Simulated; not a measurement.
# Hg2Cl8PdRb2, PBE: a self-consistent calculation at fixed positions

Program: an electronic-structure code (development build), plane waves with its own PAW datasets. The cell is strained, with displaced atoms. It was generated, and needn't be a real material.

## Input

Lengths are in Å, energies in eV and positions fractional. Keys for the starting density, mixing and convergence are left out.

```yaml
crystal:
  lattice:
    - [5.698083, 3.320939, -0.012655]
    - [5.832277, -3.546239, -0.00953]
    - [3.399028, -0.06183, -9.033161]
  atoms:
    - { symbol: Hg, position: [0.1595, 0.13099, 0.615259] }
    - { symbol: Hg, position: [0.859053, 0.85557, 0.389074] }
    - { symbol: Cl, position: [0.892205, 0.896977, 0.672396] }
    - { symbol: Cl, position: [0.05205, 0.118905, 0.315535] }
    - { symbol: Cl, position: [0.913046, 0.352358, 0.863425] }
    - { symbol: Cl, position: [0.652296, 0.106277, 0.147811] }
    - { symbol: Cl, position: [0.056515, 0.631383, 0.149143] }
    - { symbol: Cl, position: [0.360448, 0.894101, 0.855391] }
    - { symbol: Pd, position: [0.009465, 0.982803, 0.01691] }
    - { symbol: Rb, position: [0.357352, 0.39237, 0.833986] }
    - { symbol: Rb, position: [0.638725, 0.627519, 0.139794] }
    - { symbol: Cl, position: [0.333772, 0.331245, 0.486209] }
    - { symbol: Cl, position: [0.636424, 0.647467, 0.498501] }
kpoints:
  mp_grid: { grid: [3, 3, 2], shift: [0.5, 0.5, 0.0] }
magnetization:
  spin_polarized: false
scf:
  occupations: { method: fermi_dirac }
  lower_state_search: "off"
hamiltonian:
  pseudopotentials: { kind: paw }
  xc: pbe
basis:
  ecutwfc: 420
```

## Result

- Free energy: -49781.8120 eV per cell, -3829.3702 eV per atom (its zero depends on the PAW datasets)
- Energy extrapolated to zero smearing: -49781.8119 eV per cell
- Valence electrons: 132
- k-points at the start of the run: 10
- Spin: not polarised

Electrons near each atom are the smooth valence density's integral over a sphere (radii in Å: Hg 1.40, Cl 1.28, Pd 1.40, Rb 1.40). The spheres may overlap, only waves up to 11 Å⁻¹ are summed, and the values aren't ionic charges.

| Atom | Electrons |
|---|---|
| Hg 1 | 18.69 |
| Hg 2 | 18.52 |
| Cl 3 | 6.13 |
| Cl 4 | 6.16 |
| Cl 5 | 6.23 |
| Cl 6 | 6.32 |
| Cl 7 | 6.30 |
| Cl 8 | 6.28 |
| Pd 9 | 17.53 |
| Rb 10 | 7.45 |
| Rb 11 | 7.48 |
| Cl 12 | 6.45 |
| Cl 13 | 6.23 |

Long-wave Fourier components of the smooth valence density, as its integral over the cell times exp(-iG·r), in electrons:

| h k l | d, Å | Re | Im |
|---|---|---|---|
| 0 0 1 | 9.027 | -5.08 | -1.91 |
| 0 1 0 | 5.888 | 32.2 | 2.06 |
| 1 0 0 | 5.695 | 33.8 | 0.31 |
| 1 1 1 | 5.576 | 41.0 | -2.73 |
| 0 1 1 | 5.433 | 14.8 | 0.85 |
| 1 1 0 | 5.389 | 4.21 | 0.32 |
| 1 0 1 | 5.285 | 24.1 | -3.49 |
| 0 1 -1 | 4.548 | -20.6 | 2.14 |
| 0 0 2 | 4.513 | 13.7 | -3.14 |
| 1 0 -1 | 4.454 | -22.4 | 4.77 |
| 1 1 2 | 4.286 | -7.06 | -2.27 |
| 1 1 -1 | 4.041 | 2.48 | 0.58 |
| 0 1 2 | 3.970 | 0.44 | -1.50 |
| 1 0 2 | 3.913 | -1.23 | -1.95 |

This state isn't known to be the ground state.
